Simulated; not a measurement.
# BRh6Ho3, PBE: a self-consistent calculation at fixed positions

Program: an electronic-structure code (development build), plane waves with its own PAW datasets. The system is an isolated atom, molecule or cluster in a periodic box.

## Input

Lengths are in Å, energies in eV and positions fractional. Keys for the starting density, mixing and convergence are left out.

```yaml
crystal:
  lattice:
    - [15.316729, 0.0, 0.0]
    - [0.0, 15.415383, 0.0]
    - [0.0, 0.0, 15.976551]
  atoms:
    - { symbol: B, position: [0.480668787, 0.470393148, 0.484434597] }
    - { symbol: Rh, position: [0.349728925, 0.471619922, 0.457733324] }
    - { symbol: Rh, position: [0.46796582, 0.427002528, 0.605048943] }
    - { symbol: Rh, position: [0.505268027, 0.528275341, 0.359475088] }
    - { symbol: Ho, position: [0.650271075, 0.401755312, 0.335285325] }
    - { symbol: Rh, position: [0.492854075, 0.347490751, 0.433031683] }
    - { symbol: Rh, position: [0.623274128, 0.483224166, 0.500307287] }
    - { symbol: Ho, position: [0.588841588, 0.555275803, 0.664714675] }
    - { symbol: Rh, position: [0.474362324, 0.596079999, 0.526706636] }
    - { symbol: Ho, position: [0.624619681, 0.652509249, 0.429140463] }
kpoints:
  mp_grid: { grid: [1, 1, 1], shift: [0.0, 0.0, 0.0] }
magnetization:
  spin_polarized: false
scf:
  occupations: { method: fermi_dirac, width: 0.0381 }
  lower_state_search: "off"
hamiltonian:
  pseudopotentials: { kind: paw }
  xc: pbe
basis:
  ecutwfc: 420
```

## Result

- Free energy: -72510.5393 eV per cell, -7251.0539 eV per atom (its zero depends on the PAW datasets)
- Energy extrapolated to zero smearing: -72510.1406 eV per cell
- Valence electrons: 168
- k-points at the start of the run: 1
- Spin: not polarised

Electrons near each atom are the smooth valence density's integral over a sphere (radii in Å: B 1.15, Rh 1.40, Ho 1.40). The spheres may overlap, only waves up to 11 Å⁻¹ are summed, and the values aren't ionic charges.

| Atom | Electrons |
|---|---|
| B 1 | 3.34 |
| Rh 2 | 15.99 |
| Rh 3 | 16.07 |
| Rh 4 | 16.03 |
| Ho 5 | 18.90 |
| Rh 6 | 16.02 |
| Rh 7 | 16.11 |
| Ho 8 | 18.94 |
| Rh 9 | 16.15 |
| Ho 10 | 18.94 |

Long-wave Fourier components of the smooth valence density, as its integral over the cell times exp(-iG·r), in electrons:

| h k l | d, Å | Re | Im |
|---|---|---|---|
| 0 0 1 | 15.977 | -131 | -20.1 |
| 0 1 0 | 15.415 | -139 | -2.10 |
| 1 0 0 | 15.317 | -135 | 33.1 |
| 0 1 1 | 11.093 | 97.3 | 12.2 |
| 0 1 -1 | 11.093 | 117 | -12.7 |
| 1 0 1 | 11.056 | 115 | -8.02 |
| 1 0 -1 | 11.056 | 95.8 | -30.6 |
| 1 1 0 | 10.865 | 103 | -22.9 |
| 1 -1 0 | 10.865 | 119 | -25.6 |
| 1 1 1 | 8.985 | -75.9 | 0.95 |
| 1 1 -1 | 8.985 | -78.7 | 24.3 |
| 1 -1 1 | 8.985 | -106 | 13.1 |
| 1 -1 -1 | 8.985 | -82.8 | 13.8 |
| 0 0 2 | 7.988 | 52.6 | 30.1 |

This state isn't known to be the ground state.
